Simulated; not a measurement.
# Sm2Pd2K2O6, PBE: a self-consistent calculation at fixed positions

Program: an electronic-structure code (development build), plane waves with its own PAW datasets. The cell is disordered. It was generated, and needn't be a real material.

## Input

Lengths are in Å, energies in eV and positions fractional. Keys for the starting density, mixing and convergence are left out.

```yaml
crystal:
  lattice:
    - [5.951516, 0.996662, 1.183863]
    - [-1.467734, 5.321938, -0.669008]
    - [-0.544005, -0.272871, 5.848424]
  atoms:
    - { symbol: Sm, position: [0.243661, 0.206604, 0.63207] }
    - { symbol: Sm, position: [0.507888, 0.742563, 0.645397] }
    - { symbol: Pd, position: [0.755151, 0.3497, 0.708053] }
    - { symbol: Pd, position: [0.205141, 0.721008, 0.112394] }
    - { symbol: K, position: [0.502855, 0.364746, 0.155093] }
    - { symbol: K, position: [0.853531, 0.019636, 0.292097] }
    - { symbol: O, position: [0.114843, 0.6199, 0.74358] }
    - { symbol: O, position: [0.912893, 0.464267, 0.213527] }
    - { symbol: O, position: [0.794656, 0.974952, 0.875776] }
    - { symbol: O, position: [0.806215, 0.651286, 0.000827] }
    - { symbol: O, position: [0.00864, 0.428295, 0.934329] }
    - { symbol: O, position: [0.171921, 0.102238, 0.019933] }
kpoints:
  mp_grid: { grid: [3, 4, 3], shift: [0.0, 0.0, 0.5] }
magnetization:
  spin_polarized: false
scf:
  occupations: { method: fermi_dirac }
  lower_state_search: "off"
hamiltonian:
  pseudopotentials: { kind: paw }
  xc: pbe
basis:
  ecutwfc: 420
```

## Result

- Free energy: -36891.4203 eV per cell, -3074.2850 eV per atom (its zero depends on the PAW datasets)
- Energy extrapolated to zero smearing: -36890.6147 eV per cell
- Valence electrons: 122
- k-points at the start of the run: 19
- Spin: not polarised

Electrons near each atom are the smooth valence density's integral over a sphere (radii in Å: Sm 1.40, Pd 1.40, K 1.40, O 0.95). The spheres may overlap, only waves up to 11 Å⁻¹ are summed, and the values aren't ionic charges.

| Atom | Electrons |
|---|---|
| Sm 1 | 13.73 |
| Sm 2 | 13.74 |
| Pd 3 | 17.25 |
| Pd 4 | 17.18 |
| K 5 | 8.03 |
| K 6 | 8.04 |
| O 7 | 5.52 |
| O 8 | 5.45 |
| O 9 | 5.39 |
| O 10 | 5.40 |
| O 11 | 5.53 |
| O 12 | 5.47 |

Long-wave Fourier components of the smooth valence density, as its integral over the cell times exp(-iG·r), in electrons:

| h k l | d, Å | Re | Im |
|---|---|---|---|
| 1 0 0 | 6.083 | 9.87 | -1.21 |
| 0 0 1 | 5.804 | 14.6 | 17.3 |
| 0 1 0 | 5.472 | -14.1 | -1.05 |
| 1 0 1 | 4.375 | 7.88 | -11.1 |
| 1 -1 0 | 4.316 | -11.2 | -1.31 |
| 0 1 -1 | 4.267 | -15.6 | 15.7 |
| 1 0 -1 | 4.044 | 22.8 | 2.88 |
| 1 1 0 | 3.859 | 8.05 | -8.81 |
| 1 -1 1 | 3.759 | -13.4 | -9.74 |
| 0 1 1 | 3.747 | 4.20 | 5.79 |
| 1 1 -1 | 3.277 | -12.8 | 19.4 |
| 1 -1 -1 | 3.228 | -3.71 | -6.81 |
| 1 1 1 | 3.154 | 19.4 | 0.50 |
| 2 0 0 | 3.042 | -20.8 | -1.85 |

This state isn't known to be the ground state.
